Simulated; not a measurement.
# AuAgTeSeBr6, PBE: a self-consistent calculation at fixed positions

Program: an electronic-structure code (development build), plane waves with its own PAW datasets. The cell is a crystal's, with a point defect. It was generated, and needn't be a real material.

## Input

Lengths are in Å, energies in eV and positions fractional. Keys for the starting density, mixing and convergence are left out.

```yaml
crystal:
  lattice:
    - [0.123985, 5.560719, 5.763065]
    - [5.142929, 0.311736, 5.575314]
    - [5.407877, 5.637916, 0.046787]
  atoms:
    - { symbol: Au, position: [0.925235, 0.087984, 0.004965] }
    - { symbol: Ag, position: [0.506464, 0.520131, 0.500515] }
    - { symbol: Te, position: [0.276974, 0.213464, 0.263391] }
    - { symbol: Se, position: [0.769012, 0.680882, 0.728894] }
    - { symbol: Br, position: [0.312673, 0.66331, 0.283211] }
    - { symbol: Br, position: [0.24056, 0.800418, 0.703568] }
    - { symbol: Br, position: [0.71127, 0.294383, 0.765886] }
    - { symbol: Br, position: [0.730592, 0.228949, 0.295567] }
    - { symbol: Br, position: [0.236049, 0.218551, 0.782946] }
    - { symbol: Br, position: [0.769562, 0.769001, 0.287023] }
kpoints:
  mp_grid: { grid: [3, 3, 3], shift: [0.5, 0.0, 0.0] }
magnetization:
  spin_polarized: false
scf:
  occupations: { method: fermi_dirac }
  lower_state_search: "off"
hamiltonian:
  pseudopotentials: { kind: paw }
  xc: pbe
basis:
  ecutwfc: 420
```

## Result

- Free energy: -49883.7370 eV per cell, -4988.3737 eV per atom (its zero depends on the PAW datasets)
- Energy extrapolated to zero smearing: -49883.4744 eV per cell
- Valence electrons: 112
- k-points at the start of the run: 14
- Spin: not polarised

Electrons near each atom are the smooth valence density's integral over a sphere (radii in Å: Au 1.40, Ag 1.40, Te 1.40, Se 1.40, Br 1.40). The spheres may overlap, only waves up to 11 Å⁻¹ are summed, and the values aren't ionic charges.

| Atom | Electrons |
|---|---|
| Au 1 | 17.82 |
| Ag 2 | 18.16 |
| Te 3 | 13.70 |
| Se 4 | 14.44 |
| Br 5 | 6.06 |
| Br 6 | 5.98 |
| Br 7 | 6.06 |
| Br 8 | 6.15 |
| Br 9 | 5.93 |
| Br 10 | 5.91 |

Long-wave Fourier components of the smooth valence density, as its integral over the cell times exp(-iG·r), in electrons:

| h k l | d, Å | Re | Im |
|---|---|---|---|
| 1 1 1 | 6.449 | 9.59 | 0.97 |
| 0 0 1 | 6.388 | -7.38 | 0.19 |
| 1 0 0 | 6.239 | -5.37 | 9.09 |
| 0 1 0 | 5.967 | -5.70 | -7.51 |
| 1 1 0 | 5.640 | 16.7 | -8.91 |
| 1 0 1 | 5.429 | 15.2 | 9.99 |
| 0 1 1 | 5.202 | 14.4 | -21.2 |
| 2 1 1 | 4.000 | 43.3 | 7.52 |
| 1 1 2 | 3.902 | 41.1 | -0.11 |
| 1 0 -1 | 3.879 | 41.9 | 0.46 |
| 0 1 -1 | 3.828 | 41.1 | -6.37 |
| 1 2 1 | 3.771 | 35.3 | 1.06 |
| 1 -1 0 | 3.625 | 35.7 | 1.66 |
| 2 1 0 | 3.407 | -4.06 | 6.42 |

This state isn't known to be the ground state.
